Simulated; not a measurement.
# In2Ag2O6, PBEsol: a self-consistent calculation at fixed positions

Program: an electronic-structure code (development build), plane waves with its own PAW datasets. The cell is a known structure type with other elements put in, at an estimated volume. It was generated, and needn't be a real material.

## Input

Lengths are in Å, energies in eV and positions fractional. Keys for the starting density, mixing and convergence are left out.

```yaml
crystal:
  lattice:
    - [3.491801, 0.0, 0.0]
    - [-1.745901, 3.023992, 0.0]
    - [0.0, 0.0, 12.778082]
  atoms:
    - { symbol: In, position: [0.0, 0.0, 0.0] }
    - { symbol: In, position: [0.0, 0.0, 0.5] }
    - { symbol: Ag, position: [0.66667, 0.33333, 0.25] }
    - { symbol: Ag, position: [0.33333, 0.66667, 0.75] }
    - { symbol: O, position: [0.66667, 0.33333, 0.085] }
    - { symbol: O, position: [0.33333, 0.66667, 0.585] }
    - { symbol: O, position: [0.66667, 0.33333, 0.415] }
    - { symbol: O, position: [0.33333, 0.66667, 0.915] }
    - { symbol: O, position: [0.0, 0.0, 0.25] }
    - { symbol: O, position: [0.0, 0.0, 0.75] }
kpoints:
  mp_grid: { grid: [6, 6, 2], shift: [0.0, 0.0, 0.5] }
magnetization:
  spin_polarized: false
scf:
  occupations: { method: fermi_dirac }
  lower_state_search: "off"
hamiltonian:
  pseudopotentials: { kind: paw }
  xc: pbesol
basis:
  ecutwfc: 420
```

## Result

- Free energy: -29451.7610 eV per cell, -2945.1761 eV per atom (its zero depends on the PAW datasets)
- Energy extrapolated to zero smearing: -29451.6906 eV per cell
- Valence electrons: 100
- k-points at the start of the run: 7
- Spin: not polarised

Electrons near each atom are the smooth valence density's integral over a sphere (radii in Å: In 1.40, Ag 1.40, O 0.95). The spheres may overlap, only waves up to 11 Å⁻¹ are summed, and the values aren't ionic charges.

| Atom | Electrons |
|---|---|
| In 1 | 11.35 |
| In 2 | 11.35 |
| Ag 3 | 18.44 |
| Ag 4 | 18.44 |
| O 5 | 5.55 |
| O 6 | 5.55 |
| O 7 | 5.55 |
| O 8 | 5.55 |
| O 9 | 5.60 |
| O 10 | 5.60 |

Long-wave Fourier components of the smooth valence density, as its integral over the cell times exp(-iG·r), in electrons:

| h k l | d, Å | Re | Im |
|---|---|---|---|
| 0 0 2 | 6.389 | -12.2 | 0.00 |
| 0 0 4 | 3.195 | 41.0 | 0.00 |
| 0 1 0 | 3.024 | 2.59 | 0.00 |
| 1 0 0 | 3.024 | 2.59 | 0.00 |
| 1 -1 0 | 3.024 | 2.59 | 0.00 |
| 0 1 1 | 2.943 | -29.1 | 0.00 |
| 0 1 -1 | 2.943 | 29.1 | 0.00 |
| 1 0 1 | 2.943 | 29.1 | 0.00 |
| 1 0 -1 | 2.943 | -29.1 | 0.00 |
| 1 -1 1 | 2.943 | -29.1 | 0.00 |
| 1 -1 -1 | 2.943 | 29.1 | 0.00 |
| 0 1 2 | 2.733 | 13.1 | 0.00 |
| 0 1 -2 | 2.733 | 13.1 | 0.00 |
| 1 0 2 | 2.733 | 13.1 | 0.00 |

This state isn't known to be the ground state.
